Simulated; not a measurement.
# Tl3Hg, a composed functional: a self-consistent calculation at fixed positions

Program: an electronic-structure code (development build), plane waves with its own PAW datasets. The cell is a known structure type with other elements put in, at an estimated volume. It was generated, and needn't be a real material.

## Input

Lengths are in Å, energies in eV and positions fractional. Keys for the starting density, mixing and convergence are left out.

```yaml
crystal:
  lattice:
    - [4.758868, 0.0, 0.0]
    - [0.0, 4.758868, 0.0]
    - [0.0, 0.0, 4.758868]
  atoms:
    - { symbol: Tl, position: [0.0, 0.5, 0.5] }
    - { symbol: Tl, position: [0.5, 0.0, 0.5] }
    - { symbol: Tl, position: [0.5, 0.5, 0.0] }
    - { symbol: Hg, position: [0.0, 0.0, 0.0] }
kpoints:
  mp_grid: { grid: [4, 4, 4], shift: [0.5, 0.5, 0.5] }
magnetization:
  spin_polarized: false
scf:
  occupations: { method: fermi_dirac }
  lower_state_search: "off"
hamiltonian:
  pseudopotentials: { kind: paw }
  xc: { exchange: r2scan, correlation: pbe }
basis:
  ecutwfc: 500
```

## Result

- Free energy: -48195.9751 eV per cell, -12048.9938 eV per atom (its zero depends on the PAW datasets)
- Energy extrapolated to zero smearing: -48195.9071 eV per cell
- Valence electrons: 59
- k-points at the start of the run: 4
- Spin: not polarised

Electrons near each atom are the smooth valence density's integral over a sphere (radii in Å: Tl 1.40, Hg 1.40). The spheres may overlap, only waves up to 11 Å⁻¹ are summed, and the values aren't ionic charges.

| Atom | Electrons |
|---|---|
| Tl 1 | 11.25 |
| Tl 2 | 11.25 |
| Tl 3 | 11.25 |
| Hg 4 | 18.53 |

Long-wave Fourier components of the smooth valence density, as its integral over the cell times exp(-iG·r), in electrons:

| h k l | d, Å | Re | Im |
|---|---|---|---|
| 0 0 1 | 4.759 | 6.50 | 0.00 |
| 0 1 0 | 4.759 | 6.50 | 0.00 |
| 1 0 0 | 4.759 | 6.50 | 0.00 |
| 0 1 1 | 3.365 | 5.94 | 0.00 |
| 0 1 -1 | 3.365 | 5.94 | 0.00 |
| 1 0 1 | 3.365 | 5.94 | 0.00 |
| 1 0 -1 | 3.365 | 5.94 | 0.00 |
| 1 1 0 | 3.365 | 5.94 | 0.00 |
| 1 -1 0 | 3.365 | 5.94 | 0.00 |
| 1 1 1 | 2.748 | 30.3 | 0.00 |
| 1 1 -1 | 2.748 | 30.3 | 0.00 |
| 1 -1 1 | 2.748 | 30.3 | 0.00 |
| 1 -1 -1 | 2.748 | 30.3 | 0.00 |
| 0 0 2 | 2.379 | 25.3 | 0.00 |

This state isn't known to be the ground state.
